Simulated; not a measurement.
# Cu2Ga2Mg2, PBE: a self-consistent calculation at fixed positions

Program: an electronic-structure code (development build), plane waves with its own PAW datasets. The cell is a known structure type with other elements put in, then strained and with its atoms displaced. It was generated, and needn't be a real material.

## Input

Lengths are in Å, energies in eV and positions fractional. Keys for the starting density, mixing and convergence are left out.

```yaml
crystal:
  lattice:
    - [3.81506, 0.075922, 0.034844]
    - [0.075922, 3.985368, 0.019419]
    - [0.054874, 0.030582, 6.088896]
  atoms:
    - { symbol: Cu, position: [0.991149, 0.986594, 0.978604] }
    - { symbol: Cu, position: [0.519447, 0.506736, 0.01823] }
    - { symbol: Ga, position: [0.470996, 0.001219, 0.677877] }
    - { symbol: Ga, position: [0.981704, 0.471374, 0.331349] }
    - { symbol: Mg, position: [0.521858, 0.020743, 0.255208] }
    - { symbol: Mg, position: [0.991729, 0.504796, 0.756954] }
kpoints:
  mp_grid: { grid: [5, 5, 3], shift: [0.0, 0.0, 0.5] }
magnetization:
  spin_polarized: false
scf:
  occupations: { method: fermi_dirac }
  lower_state_search: "off"
hamiltonian:
  pseudopotentials: { kind: paw }
  xc: pbe
basis:
  ecutwfc: 420
```

## Result

- Free energy: -24663.1282 eV per cell, -4110.5214 eV per atom (its zero depends on the PAW datasets)
- Energy extrapolated to zero smearing: -24663.0842 eV per cell
- Valence electrons: 84
- k-points at the start of the run: 38
- Spin: not polarised

Electrons near each atom are the smooth valence density's integral over a sphere (radii in Å: Cu 1.40, Ga 1.40, Mg 1.40). The spheres may overlap, only waves up to 11 Å⁻¹ are summed, and the values aren't ionic charges.

| Atom | Electrons |
|---|---|
| Cu 1 | 18.75 |
| Cu 2 | 18.72 |
| Ga 3 | 12.03 |
| Ga 4 | 12.02 |
| Mg 5 | 9.37 |
| Mg 6 | 9.39 |

Long-wave Fourier components of the smooth valence density, as its integral over the cell times exp(-iG·r), in electrons:

| h k l | d, Å | Re | Im |
|---|---|---|---|
| 0 0 1 | 6.088 | 24.3 | 0.66 |
| 0 1 0 | 3.983 | 0.06 | -0.69 |
| 1 0 0 | 3.812 | 0.26 | 3.66 |
| 0 1 1 | 3.347 | -2.97 | 8.68 |
| 0 1 -1 | 3.319 | 2.50 | -2.99 |
| 1 0 1 | 3.257 | 3.33 | 4.70 |
| 1 0 -1 | 3.205 | -3.12 | 1.04 |
| 0 0 2 | 3.044 | 3.82 | 2.27 |
| 1 1 0 | 2.809 | -2.60 | -2.74 |
| 1 -1 0 | 2.702 | -2.76 | -3.08 |
| 1 1 1 | 2.570 | 34.3 | 1.03 |
| 1 1 -1 | 2.532 | 32.8 | 1.78 |
| 1 -1 1 | 2.476 | 35.7 | -0.85 |
| 1 -1 -1 | 2.464 | 30.9 | -1.24 |

This state isn't known to be the ground state.
